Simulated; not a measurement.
# W2F6, PBE: a self-consistent calculation at fixed positions

Program: an electronic-structure code (development build), plane waves with its own PAW datasets. The cell is a known structure type with other elements put in, then strained and with its atoms displaced. It was generated, and needn't be a real material.

## Input

Lengths are in Å, energies in eV and positions fractional. Keys for the starting density, mixing and convergence are left out.

```yaml
crystal:
  lattice:
    - [-0.04261, -2.912126, 4.280497]
    - [2.406824, -1.640105, -4.274258]
    - [3.252722, 1.667693, 4.236911]
  atoms:
    - { symbol: W, position: [0.990998, 0.993214, 0.002796] }
    - { symbol: W, position: [0.518047, 0.513581, 0.514107] }
    - { symbol: F, position: [0.351572, 0.895971, 0.761317] }
    - { symbol: F, position: [0.100469, 0.228207, 0.722112] }
    - { symbol: F, position: [0.760551, 0.625505, 0.726933] }
    - { symbol: F, position: [0.583557, 0.102165, 0.265078] }
    - { symbol: F, position: [0.859448, 0.71296, 0.246796] }
    - { symbol: F, position: [0.242685, 0.404487, 0.232365] }
kpoints:
  mp_grid: { grid: [4, 4, 4], shift: [0.5, 0.0, 0.5] }
magnetization:
  spin_polarized: false
scf:
  occupations: { method: fermi_dirac }
  lower_state_search: "off"
hamiltonian:
  pseudopotentials: { kind: paw }
  xc: pbe
basis:
  ecutwfc: 420
```

## Result

- Free energy: -25615.4291 eV per cell, -3201.9286 eV per atom (its zero depends on the PAW datasets)
- Energy extrapolated to zero smearing: -25615.2861 eV per cell
- Valence electrons: 70
- k-points at the start of the run: 32
- Spin: not polarised

Electrons near each atom are the smooth valence density's integral over a sphere (radii in Å: W 1.40, F 0.96). The spheres may overlap, only waves up to 11 Å⁻¹ are summed, and the values aren't ionic charges.

| Atom | Electrons |
|---|---|
| W 1 | 12.71 |
| W 2 | 12.97 |
| F 3 | 6.77 |
| F 4 | 6.74 |
| F 5 | 6.85 |
| F 6 | 6.72 |
| F 7 | 6.80 |
| F 8 | 6.72 |

Long-wave Fourier components of the smooth valence density, as its integral over the cell times exp(-iG·r), in electrons:

| h k l | d, Å | Re | Im |
|---|---|---|---|
| 0 0 1 | 4.780 | -1.29 | 0.55 |
| 0 1 0 | 4.268 | -0.11 | 2.02 |
| 1 -1 1 | 4.266 | 0.84 | 2.92 |
| 1 0 0 | 4.263 | 0.62 | 0.82 |
| 1 -1 0 | 3.839 | 21.3 | -2.30 |
| 1 0 1 | 3.777 | 21.2 | -0.17 |
| 0 1 -1 | 3.761 | 20.7 | -1.58 |
| 0 1 1 | 2.810 | 10.6 | 2.20 |
| 1 0 -1 | 2.800 | 9.56 | -3.30 |
| 1 -1 2 | 2.778 | 12.1 | -4.18 |
| 2 -1 1 | 2.588 | -2.05 | -4.85 |
| 1 -2 1 | 2.586 | -0.43 | -0.92 |
| 1 1 0 | 2.565 | -3.31 | -2.49 |
| 1 -1 -1 | 2.438 | -1.66 | -1.06 |

This state isn't known to be the ground state.
